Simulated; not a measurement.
# Nb2O4Na2, a composed functional: a self-consistent calculation at fixed positions

Program: an electronic-structure code (development build), plane waves with its own PAW datasets. The cell is strained, with displaced atoms. It was generated, and needn't be a real material.

## Input

Lengths are in Å, energies in eV and positions fractional. Keys for the starting density, mixing and convergence are left out.

```yaml
crystal:
  lattice:
    - [3.067158, 0.092783, -0.031226]
    - [-1.453226, 2.513094, 0.053158]
    - [-0.123075, 0.170876, 11.310666]
  atoms:
    - { symbol: Nb, position: [0.776829, 0.396527, 0.233443] }
    - { symbol: Nb, position: [0.325796, 0.683668, 0.751151] }
    - { symbol: O, position: [0.357283, 0.698568, 0.138366] }
    - { symbol: O, position: [0.72754, 0.357054, 0.646596] }
    - { symbol: O, position: [0.455408, 0.665213, 0.361232] }
    - { symbol: O, position: [0.685471, 0.266779, 0.857728] }
    - { symbol: Na, position: [0.950409, 0.964161, 0.004276] }
    - { symbol: Na, position: [0.048134, 0.059696, 0.501538] }
kpoints:
  mp_grid: { grid: [7, 7, 2], shift: [0.5, 0.0, 0.5] }
magnetization:
  spin_polarized: false
scf:
  occupations: { method: fermi_dirac }
  lower_state_search: "off"
hamiltonian:
  pseudopotentials: { kind: paw }
  xc: { exchange: { rpw86: 0.27, pbe: 0.73 }, correlation: lda }
basis:
  ecutwfc: 420
```

## Result

- Free energy: -14531.4891 eV per cell, -1816.4361 eV per atom (its zero depends on the PAW datasets)
- Energy extrapolated to zero smearing: -14531.4847 eV per cell
- Valence electrons: 68
- k-points at the start of the run: 49
- Spin: not polarised

Electrons near each atom are the smooth valence density's integral over a sphere (radii in Å: Nb 1.40, O 0.95, Na 1.40). The spheres may overlap, only waves up to 11 Å⁻¹ are summed, and the values aren't ionic charges.

| Atom | Electrons |
|---|---|
| Nb 1 | 11.85 |
| Nb 2 | 11.93 |
| O 3 | 5.91 |
| O 4 | 5.83 |
| O 5 | 5.71 |
| O 6 | 5.84 |
| Na 7 | 8.64 |
| Na 8 | 8.54 |

Long-wave Fourier components of the smooth valence density, as the integral over the cell of the density times exp(-iG·r), in electrons:

| h k l | d, Å | Re | Im |
|---|---|---|---|
| 0 0 1 | 11.305 | 1.47 | 0.20 |
| 0 0 2 | 5.652 | -9.37 | -2.46 |
| 0 0 3 | 3.768 | -2.57 | -1.77 |
| 0 0 4 | 2.826 | 9.31 | 1.88 |
| 1 0 0 | 2.702 | 1.53 | 4.25 |
| 1 0 -1 | 2.630 | -1.11 | 3.38 |
| 1 0 1 | 2.626 | 1.64 | 2.43 |
| 1 -1 0 | 2.558 | -2.53 | 3.91 |
| 0 1 0 | 2.555 | -0.99 | 0.92 |
| 1 -1 -1 | 2.513 | -4.37 | 3.51 |
| 0 1 1 | 2.509 | 4.36 | 5.16 |
| 1 -1 1 | 2.476 | -1.64 | -3.56 |
| 0 1 -1 | 2.476 | -1.31 | 0.81 |
| 1 0 -2 | 2.441 | 15.0 | 1.50 |

This state isn't known to be the ground state.
